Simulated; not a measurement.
# CTb, PBE: a self-consistent calculation at fixed positions

Program: an electronic-structure code (development build), plane waves with its own PAW datasets. The cell is a known structure type with other elements put in, at an estimated volume. It was generated, and needn't be a real material.

## Input

Lengths are in Å, energies in eV and positions fractional. Keys for the starting density, mixing and convergence are left out.

```yaml
crystal:
  lattice:
    - [3.313036, 0.0, 0.0]
    - [0.0, 3.313036, 0.0]
    - [0.0, 0.0, 3.352329]
  atoms:
    - { symbol: C, position: [0.0, 0.0, 0.0] }
    - { symbol: Tb, position: [0.5, 0.5, 0.5] }
kpoints:
  mp_grid: { grid: [5, 5, 5], shift: [0.5, 0.5, 0.5] }
magnetization:
  spin_polarized: false
scf:
  occupations: { method: fermi_dirac }
  lower_state_search: "off"
hamiltonian:
  pseudopotentials: { kind: paw }
  xc: pbe
basis:
  ecutwfc: 420
```

## Result

- Free energy: -10188.2625 eV per cell, -5094.1313 eV per atom (its zero depends on the PAW datasets)
- Energy extrapolated to zero smearing: -10187.8954 eV per cell
- Valence electrons: 23
- k-points at the start of the run: 18
- Spin: not polarised

Electrons near each atom are the smooth valence density's integral over a sphere (radii in Å: C 1.06, Tb 1.40). The spheres may overlap, only waves up to 11 Å⁻¹ are summed, and the values aren't ionic charges.

| Atom | Electrons |
|---|---|
| C 1 | 3.30 |
| Tb 2 | 16.82 |

Long-wave Fourier components of the smooth valence density, as its integral over the cell times exp(-iG·r), in electrons:

| h k l | d, Å | Re | Im |
|---|---|---|---|
| 0 0 1 | 3.352 | -9.92 | 0.00 |
| 0 1 0 | 3.313 | -9.85 | 0.00 |
| 1 0 0 | 3.313 | -9.85 | 0.00 |
| 0 1 1 | 2.356 | 11.0 | 0.00 |
| 0 1 -1 | 2.356 | 11.0 | 0.00 |
| 1 0 1 | 2.356 | 11.0 | 0.00 |
| 1 0 -1 | 2.356 | 11.0 | 0.00 |
| 1 1 0 | 2.343 | 10.9 | 0.00 |
| 1 -1 0 | 2.343 | 10.9 | 0.00 |
| 1 1 1 | 1.920 | -6.47 | 0.00 |
| 1 1 -1 | 1.920 | -6.47 | 0.00 |
| 1 -1 1 | 1.920 | -6.47 | 0.00 |
| 1 -1 -1 | 1.920 | -6.47 | 0.00 |
| 0 0 2 | 1.676 | 6.41 | 0.00 |

This state isn't known to be the ground state.
